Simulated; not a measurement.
# NaIn, a composed functional: a self-consistent calculation at fixed positions

Program: an electronic-structure code (development build), plane waves with its own PAW datasets. The cell is a known structure type with other elements put in, then strained and with its atoms displaced. It was generated, and needn't be a real material.

## Input

Lengths are in Å, energies in eV and positions fractional. Keys for the starting density, mixing and convergence are left out.

```yaml
crystal:
  lattice:
    - [3.464633, 0.0658, -0.043718]
    - [0.0658, 3.35646, 0.046559]
    - [-0.043718, 0.046559, 3.426504]
  atoms:
    - { symbol: Na, position: [0.048991, 0.992129, 0.0656] }
    - { symbol: In, position: [0.499407, 0.524083, 0.487646] }
kpoints:
  mp_grid: { grid: [5, 5, 5], shift: [0.5, 0.0, 0.0] }
magnetization:
  spin_polarized: false
scf:
  occupations: { method: fermi_dirac }
  lower_state_search: "off"
hamiltonian:
  pseudopotentials: { kind: paw }
  xc: { exchange: r2scan, correlation: pbe }
basis:
  ecutwfc: 500
```

## Result

- Free energy: -7099.6393 eV per cell, -3549.8197 eV per atom (its zero depends on the PAW datasets)
- Energy extrapolated to zero smearing: -7099.6312 eV per cell
- Valence electrons: 22
- k-points at the start of the run: 63
- Spin: not polarised

Electrons near each atom are the smooth valence density's integral over a sphere (radii in Å: Na 1.40, In 1.40). The spheres may overlap, only waves up to 11 Å⁻¹ are summed, and the values aren't ionic charges.

| Atom | Electrons |
|---|---|
| Na 1 | 8.58 |
| In 2 | 11.51 |

Long-wave Fourier components of the smooth valence density, as its integral over the cell times exp(-iG·r), in electrons:

| h k l | d, Å | Re | Im |
|---|---|---|---|
| 1 0 0 | 3.462 | -1.82 | -2.17 |
| 0 0 1 | 3.425 | -1.99 | -3.47 |
| 0 1 0 | 3.354 | -1.26 | 1.60 |
| 1 0 -1 | 2.467 | 12.2 | 0.17 |
| 1 1 0 | 2.457 | 11.9 | -2.44 |
| 0 1 1 | 2.431 | 11.7 | -2.57 |
| 1 0 1 | 2.403 | 10.5 | -3.43 |
| 0 1 -1 | 2.363 | 11.0 | 1.29 |
| 1 -1 0 | 2.363 | 11.4 | -1.15 |
| 1 1 1 | 1.998 | -0.49 | -3.00 |
| 1 1 -1 | 1.994 | 0.72 | 1.87 |
| 1 -1 -1 | 1.980 | 0.69 | -0.07 |
| 1 -1 1 | 1.911 | -0.56 | -4.62 |
| 2 0 0 | 1.731 | 7.68 | -2.69 |

This state isn't known to be the ground state.
